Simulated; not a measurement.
# Pt4Sb4Fe4, PBE: a self-consistent calculation at fixed positions

Program: an electronic-structure code (development build), plane waves with its own PAW datasets. The cell is strained, with displaced atoms. It was generated, and needn't be a real material.

## Input

Lengths are in Å, energies in eV and positions fractional. Keys for the starting density, mixing and convergence are left out.

```yaml
crystal:
  lattice:
    - [6.56326, -0.080727, -0.07166]
    - [-0.080727, 6.530123, 0.030705]
    - [-0.07166, 0.030705, 6.596085]
  atoms:
    - { symbol: Pt, position: [0.00652, 0.994107, 0.004846] }
    - { symbol: Pt, position: [0.494823, 0.996651, 0.507038] }
    - { symbol: Pt, position: [0.495903, 0.49552, 0.995935] }
    - { symbol: Pt, position: [0.002953, 0.511548, 0.4963] }
    - { symbol: Sb, position: [0.3803, 0.38224, 0.374853] }
    - { symbol: Sb, position: [0.123199, 0.629494, 0.870776] }
    - { symbol: Sb, position: [0.873755, 0.11975, 0.627385] }
    - { symbol: Sb, position: [0.625414, 0.872272, 0.126809] }
    - { symbol: Fe, position: [0.617258, 0.622189, 0.621903] }
    - { symbol: Fe, position: [0.879064, 0.381847, 0.118738] }
    - { symbol: Fe, position: [0.124137, 0.879691, 0.382083] }
    - { symbol: Fe, position: [0.379939, 0.12198, 0.890145] }
kpoints:
  mp_grid: { grid: [3, 3, 3], shift: [0.0, 0.0, 0.5] }
magnetization:
  spin_polarized: false
scf:
  occupations: { method: fermi_dirac }
  lower_state_search: "off"
hamiltonian:
  pseudopotentials: { kind: paw }
  xc: pbe
basis:
  ecutwfc: 420
```

## Result

- Free energy: -93943.2808 eV per cell, -7828.6067 eV per atom (its zero depends on the PAW datasets)
- Energy extrapolated to zero smearing: -93942.7660 eV per cell
- Valence electrons: 196
- k-points at the start of the run: 14
- Spin: not polarised

Electrons near each atom are the smooth valence density's integral over a sphere (radii in Å: Pt 1.40, Sb 1.40, Fe 1.40). The spheres may overlap, only waves up to 11 Å⁻¹ are summed, and the values aren't ionic charges.

| Atom | Electrons |
|---|---|
| Pt 1 | 16.92 |
| Pt 2 | 16.90 |
| Pt 3 | 16.94 |
| Pt 4 | 16.89 |
| Sb 5 | 13.00 |
| Sb 6 | 13.02 |
| Sb 7 | 12.98 |
| Sb 8 | 12.99 |
| Fe 9 | 15.15 |
| Fe 10 | 15.09 |
| Fe 11 | 15.18 |
| Fe 12 | 15.16 |

Long-wave Fourier components of the smooth valence density, as its integral over the cell times exp(-iG·r), in electrons:

| h k l | d, Å | Re | Im |
|---|---|---|---|
| 0 0 1 | 6.595 | 0.48 | 0.17 |
| 1 0 0 | 6.561 | -0.75 | -1.79 |
| 0 1 0 | 6.528 | -0.10 | 2.96 |
| 1 0 -1 | 4.702 | 0.28 | 4.63 |
| 1 -1 0 | 4.685 | 0.30 | -6.33 |
| 0 1 1 | 4.660 | -0.21 | -6.04 |
| 0 1 -1 | 4.619 | 0.67 | -6.73 |
| 1 0 1 | 4.602 | -0.26 | -4.77 |
| 1 1 0 | 4.572 | 1.12 | -2.73 |
| 1 -1 -1 | 3.860 | 18.7 | -2.89 |
| 1 -1 1 | 3.781 | 17.2 | 0.11 |
| 1 1 -1 | 3.773 | 16.8 | 1.13 |
| 1 1 1 | 3.742 | 15.3 | -1.62 |
| 0 0 2 | 3.297 | 50.9 | -0.85 |

This state isn't known to be the ground state.
